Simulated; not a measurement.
# B2Os3Lu, r2SCAN: a self-consistent calculation at fixed positions

Program: an electronic-structure code (development build), plane waves with its own PAW datasets. The cell is a slab in vacuum. It was generated, and needn't be a real material.

## Input

Lengths are in Å, energies in eV and positions fractional. Keys for the starting density, mixing and convergence are left out.

```yaml
crystal:
  lattice:
    - [5.38639, 0.0, 0.0]
    - [2.705023, -5.513695, 0.0]
    - [0.0, 0.0, 14.555703]
  atoms:
    - { symbol: B, position: [0.195927, 0.58824, 0.141887] }
    - { symbol: B, position: [0.616468, 0.80361, 0.085128] }
    - { symbol: Os, position: [0.398915, 0.188941, 0.121905] }
    - { symbol: Os, position: [0.477906, 0.531735, 0.032498] }
    - { symbol: Os, position: [0.960505, 0.582599, 0.03348] }
    - { symbol: Lu, position: [0.973811, 0.047646, 0.028266] }
kpoints:
  mp_grid: { grid: [4, 3, 1], shift: [0.5, 0.5, 0.0] }
magnetization:
  spin_polarized: false
scf:
  occupations: { method: gaussian, width: 0.017 }
  lower_state_search: "off"
hamiltonian:
  pseudopotentials: { kind: paw }
  xc: r2scan
basis:
  ecutwfc: 500
```

## Result

- Free energy: -49240.4775 eV per cell, -8206.7462 eV per atom (its zero depends on the PAW datasets)
- Energy extrapolated to zero smearing: -49240.4775 eV per cell
- Valence electrons: 79
- k-points at the start of the run: 6
- Spin: not polarised

Electrons near each atom are the smooth valence density's integral over a sphere (radii in Å: B 1.15, Os 1.40, Lu 1.40). The spheres may overlap, only waves up to 11 Å⁻¹ are summed, and the values aren't ionic charges.

| Atom | Electrons |
|---|---|
| B 1 | 2.81 |
| B 2 | 3.04 |
| Os 3 | 14.72 |
| Os 4 | 14.84 |
| Os 5 | 15.14 |
| Lu 6 | 22.70 |

Long-wave Fourier components of the smooth valence density, as its integral over the cell times exp(-iG·r), in electrons:

| h k l | d, Å | Re | Im |
|---|---|---|---|
| 0 0 1 | 14.556 | 70.1 | -25.3 |
| 0 0 2 | 7.278 | 49.2 | -38.9 |
| 0 1 0 | 5.514 | -0.43 | -6.00 |
| 0 1 1 | 5.156 | -6.28 | -4.27 |
| 0 1 -1 | 5.156 | 5.00 | -2.55 |
| 0 0 3 | 4.852 | 28.4 | -38.5 |
| 1 1 0 | 4.844 | 8.81 | 7.61 |
| 1 0 0 | 4.836 | 9.17 | -3.25 |
| 1 1 1 | 4.596 | 17.0 | 9.18 |
| 1 1 -1 | 4.596 | 5.94 | 0.74 |
| 1 0 1 | 4.589 | 6.59 | 2.80 |
| 1 0 -1 | 4.589 | 16.5 | -4.13 |
| 0 1 2 | 4.395 | -8.44 | 1.10 |
| 0 1 -2 | 4.395 | 6.02 | 3.60 |

This state isn't known to be the ground state.
